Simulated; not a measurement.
# OsCd, PBEsol with spin-orbit coupling: a self-consistent calculation at fixed positions

Program: an electronic-structure code (development build), plane waves with its own PAW datasets. The cell is a known structure type with other elements put in, at an estimated volume. It was generated, and needn't be a real material.

## Input

Lengths are in Å, energies in eV and positions fractional. Keys for the starting density, mixing and convergence are left out.

```yaml
crystal:
  lattice:
    - [2.984404, 0.0, 0.0]
    - [0.0, 2.984404, 0.0]
    - [0.0, 0.0, 3.139373]
  atoms:
    - { symbol: Os, position: [0.5, 0.5, 0.5] }
    - { symbol: Cd, position: [0.0, 0.0, 0.0] }
kpoints:
  mp_grid: { grid: [6, 6, 6], shift: [0.5, 0.5, 0.0] }
magnetization:
  noncollinear: true
  spin_orbit: true
scf:
  occupations: { method: fermi_dirac }
hamiltonian:
  pseudopotentials: { kind: paw_fr }
  xc: pbesol
basis:
  ecutwfc: 420
```

## Result

- Free energy: -19463.9865 eV per cell, -9731.9933 eV per atom (its zero depends on the PAW datasets)
- Energy extrapolated to zero smearing: -19463.9392 eV per cell
- Valence electrons: 36
- k-points at the start of the run: 24
- Spin: spinor wavefunctions, with every site's spin moment under 0.01 μB

Electrons near each atom are the smooth valence density's integral over a sphere (radii in Å: Os 1.40, Cd 1.40). The spheres may overlap, only waves up to 11 Å⁻¹ are summed, and the values aren't ionic charges.

| Atom | Electrons |
|---|---|
| Os 1 | 15.07 |
| Cd 2 | 19.58 |

Long-wave Fourier components of the smooth valence density, as its integral over the cell times exp(-iG·r), in electrons:

| h k l | d, Å | Re | Im |
|---|---|---|---|
| 0 0 1 | 3.139 | 4.34 | 0.00 |
| 0 1 0 | 2.984 | 4.35 | 0.00 |
| 1 0 0 | 2.984 | 4.35 | 0.00 |
| 0 1 1 | 2.163 | 15.9 | 0.00 |
| 0 1 -1 | 2.163 | 15.9 | 0.00 |
| 1 0 1 | 2.163 | 15.9 | 0.00 |
| 1 0 -1 | 2.163 | 15.9 | 0.00 |
| 1 1 0 | 2.110 | 15.4 | 0.00 |
| 1 -1 0 | 2.110 | 15.4 | 0.00 |
| 1 1 1 | 1.751 | 3.76 | 0.00 |
| 1 1 -1 | 1.751 | 3.76 | 0.00 |
| 1 -1 1 | 1.751 | 3.76 | 0.00 |
| 1 -1 -1 | 1.751 | 3.76 | 0.00 |
| 0 0 2 | 1.570 | 9.27 | 0.00 |

This state isn't known to be the ground state.
